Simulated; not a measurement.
# Fe2Rh2, a composed functional: a self-consistent calculation at fixed positions

Program: an electronic-structure code (development build), plane waves with its own PAW datasets. The cell is a known structure type with other elements put in, then strained and with its atoms displaced. It was generated, and needn't be a real material.

## Input

Lengths are in Å, energies in eV and positions fractional. Keys for the starting density, mixing and convergence are left out.

```yaml
crystal:
  lattice:
    - [3.933283, 0.168468, -0.09316]
    - [0.168468, 3.553618, -0.026831]
    - [-0.089553, -0.025793, 3.725127]
  atoms:
    - { symbol: Fe, position: [0.037851, 0.456625, 0.557404] }
    - { symbol: Fe, position: [0.502895, 0.011879, 0.528751] }
    - { symbol: Rh, position: [0.002281, 0.995261, 0.995649] }
    - { symbol: Rh, position: [0.491013, 0.483531, 0.984577] }
kpoints:
  mp_grid: { grid: [5, 5, 5], shift: [0.5, 0.0, 0.0] }
magnetization:
  spin_polarized: false
scf:
  occupations: { method: fermi_dirac }
  lower_state_search: "off"
hamiltonian:
  pseudopotentials: { kind: paw }
  xc: { exchange: r2scan, correlation: pbesol }
basis:
  ecutwfc: 500
```

## Result

- Free energy: -21823.3852 eV per cell, -5455.8463 eV per atom (its zero depends on the PAW datasets)
- Energy extrapolated to zero smearing: -21823.2591 eV per cell
- Valence electrons: 66
- k-points at the start of the run: 63
- Spin: not polarised

Electrons near each atom are the smooth valence density's integral over a sphere (radii in Å: Fe 1.40, Rh 1.40). The spheres may overlap, only waves up to 11 Å⁻¹ are summed, and the values aren't ionic charges.

| Atom | Electrons |
|---|---|
| Fe 1 | 16.05 |
| Fe 2 | 15.94 |
| Rh 3 | 16.53 |
| Rh 4 | 16.56 |

Long-wave Fourier components of the smooth valence density, as the integral over the cell of the density times exp(-iG·r), in electrons:

| h k l | d, Å | Re | Im |
|---|---|---|---|
| 1 0 0 | 3.918 | -0.35 | -3.75 |
| 0 0 1 | 3.722 | 0.41 | 8.37 |
| 0 1 0 | 3.543 | 0.49 | -5.20 |
| 1 0 -1 | 2.764 | -0.05 | 0.43 |
| 1 1 0 | 2.753 | -1.99 | 2.39 |
| 1 0 1 | 2.637 | 1.74 | 2.56 |
| 0 1 -1 | 2.581 | -1.96 | 5.05 |
| 0 1 1 | 2.552 | 0.46 | 0.40 |
| 1 -1 0 | 2.518 | -1.02 | 3.61 |
| 1 1 -1 | 2.259 | 33.7 | 4.83 |
| 1 1 1 | 2.171 | 32.0 | -3.11 |
| 1 -1 -1 | 2.107 | 31.5 | -0.78 |
| 1 -1 1 | 2.064 | 28.0 | -7.43 |
| 2 0 0 | 1.959 | 28.4 | -3.52 |

This state isn't known to be the ground state. Spin polarisation was switched off, and a magnetic state may lie much lower.
